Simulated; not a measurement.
# Na2Ge2Cr2, revPBE with spin-orbit coupling: a self-consistent calculation at fixed positions

Program: an electronic-structure code (development build), plane waves with its own PAW datasets. The cell is a known structure type with other elements put in, at an estimated volume. It was generated, and needn't be a real material.

## Input

Lengths are in Å, energies in eV and positions fractional. Keys for the starting density, mixing and convergence are left out.

```yaml
crystal:
  lattice:
    - [4.091669, 0.0, 0.0]
    - [0.0, 4.091669, 0.0]
    - [0.0, 0.0, 7.297988]
  atoms:
    - { symbol: Na, position: [0.25, 0.25, 0.618] }
    - { symbol: Na, position: [0.75, 0.75, 0.382] }
    - { symbol: Ge, position: [0.25, 0.25, 0.217] }
    - { symbol: Ge, position: [0.75, 0.75, 0.783] }
    - { symbol: Cr, position: [0.75, 0.25, 0.0] }
    - { symbol: Cr, position: [0.25, 0.75, 0.0] }
kpoints:
  mp_grid: { grid: [5, 5, 3], shift: [0.5, 0.5, 0.5] }
magnetization:
  noncollinear: true
  spin_orbit: true
scf:
  occupations: { method: fermi_dirac }
hamiltonian:
  pseudopotentials: { kind: paw_fr }
  xc: revpbe
basis:
  ecutwfc: 420
```

## Result

- Free energy: -18335.7514 eV per cell, -3055.9586 eV per atom (its zero depends on the PAW datasets)
- Energy extrapolated to zero smearing: -18335.6402 eV per cell
- Valence electrons: 74
- k-points at the start of the run: 12
- Spin: spinor wavefunctions, with every site's spin moment under 0.01 μB

Electrons near each atom are the smooth valence density's integral over a sphere (radii in Å: Na 1.40, Ge 1.40, Cr 1.40). The spheres may overlap, only waves up to 11 Å⁻¹ are summed, and the values aren't ionic charges.

| Atom | Electrons |
|---|---|
| Na 1 | 8.33 |
| Na 2 | 8.33 |
| Ge 3 | 13.03 |
| Ge 4 | 13.03 |
| Cr 5 | 13.22 |
| Cr 6 | 13.22 |

Long-wave Fourier components of the smooth valence density, as its integral over the cell times exp(-iG·r), in electrons:

| h k l | d, Å | Re | Im |
|---|---|---|---|
| 0 0 1 | 7.298 | 19.0 | 0.00 |
| 0 0 2 | 3.649 | 2.41 | 0.00 |
| 0 1 1 | 3.569 | -11.2 | 0.00 |
| 0 1 -1 | 3.569 | 11.2 | 0.00 |
| 1 0 1 | 3.569 | -11.2 | 0.00 |
| 1 0 -1 | 3.569 | 11.2 | 0.00 |
| 1 1 0 | 2.893 | -13.9 | 0.00 |
| 1 -1 0 | 2.893 | 13.9 | 0.00 |
| 0 1 2 | 2.723 | -20.0 | 0.00 |
| 0 1 -2 | 2.723 | 20.0 | 0.00 |
| 1 0 2 | 2.723 | -20.0 | 0.00 |
| 1 0 -2 | 2.723 | 20.0 | 0.00 |
| 1 1 1 | 2.690 | 22.9 | 0.00 |
| 1 1 -1 | 2.690 | 22.9 | 0.00 |

A later search on this cell and these settings reached a state 147 meV per atom lower, so the state above isn't the ground state.
